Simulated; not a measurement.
# SrNiO2, a composed functional: a self-consistent calculation at fixed positions

Program: an electronic-structure code (development build), plane waves with its own PAW datasets. The cell is a known structure type with other elements put in, then strained and with its atoms displaced. It was generated, and needn't be a real material.

## Input

Lengths are in Å, energies in eV and positions fractional. Keys for the starting density, mixing and convergence are left out.

```yaml
crystal:
  lattice:
    - [4.131518, 0.089813, -0.119946]
    - [0.089813, 4.078802, 0.03711]
    - [-0.104431, 0.03231, 3.535073]
  atoms:
    - { symbol: Sr, position: [0.545234, 0.467649, 0.494561] }
    - { symbol: Ni, position: [0.038745, 0.977992, 0.959792] }
    - { symbol: O, position: [0.484387, 0.004638, 0.961752] }
    - { symbol: O, position: [0.955058, 0.5425, 0.961774] }
kpoints:
  mp_grid: { grid: [3, 3, 4], shift: [0, 0, 0] }
magnetization:
  spin_polarized: false
scf:
  occupations: { method: fermi_dirac }
hamiltonian:
  pseudopotentials: { kind: paw }
  xc: { exchange: pbesol, correlation: pbesol, exx: { coeff: 0.055 } }
basis:
  ecutwfc: 420
```

## Result

The hybrid ran on the mesh above. Its free energy and density were then corrected to a 5×5×5 mesh, by adding the change that a PBEsol run showed between the two meshes.

- Free energy: -10426.2546 eV per cell, -2606.5636 eV per atom (its zero depends on the PAW datasets)
- Valence electrons: 40
- k-points at the start of the run: 19
- Spin: not polarised

Electrons near each atom are the smooth valence density's integral over a sphere (radii in Å: Sr 1.40, Ni 1.38, O 0.95). The spheres may overlap, only waves up to 11 Å⁻¹ are summed, and the values aren't ionic charges.

| Atom | Electrons |
|---|---|
| Sr 1 | 8.09 |
| Ni 2 | 17.87 |
| O 3 | 5.59 |
| O 4 | 5.61 |

Long-wave Fourier components of the smooth valence density, as its integral over the cell times exp(-iG·r), in electrons:

| h k l | d, Å | Re | Im |
|---|---|---|---|
| 1 0 0 | 4.123 | 8.47 | -0.96 |
| 0 1 0 | 4.075 | 9.05 | 2.06 |
| 0 0 1 | 3.530 | 18.0 | 5.75 |
| 1 1 0 | 2.965 | 9.03 | -2.18 |
| 1 -1 0 | 2.836 | 8.10 | -9.84 |
| 1 0 -1 | 2.764 | 15.4 | -6.70 |
| 0 1 1 | 2.695 | 15.6 | 6.79 |
| 0 1 -1 | 2.642 | 16.7 | 0.11 |
| 1 0 1 | 2.606 | 15.9 | -0.17 |
| 1 1 -1 | 2.302 | 0.80 | -2.33 |
| 1 -1 -1 | 2.272 | -0.20 | -6.01 |
| 1 1 1 | 2.240 | 1.71 | -0.13 |
| 1 -1 1 | 2.154 | 3.17 | -3.78 |
| 2 0 0 | 2.062 | 17.4 | -4.13 |

This state isn't known to be the ground state.
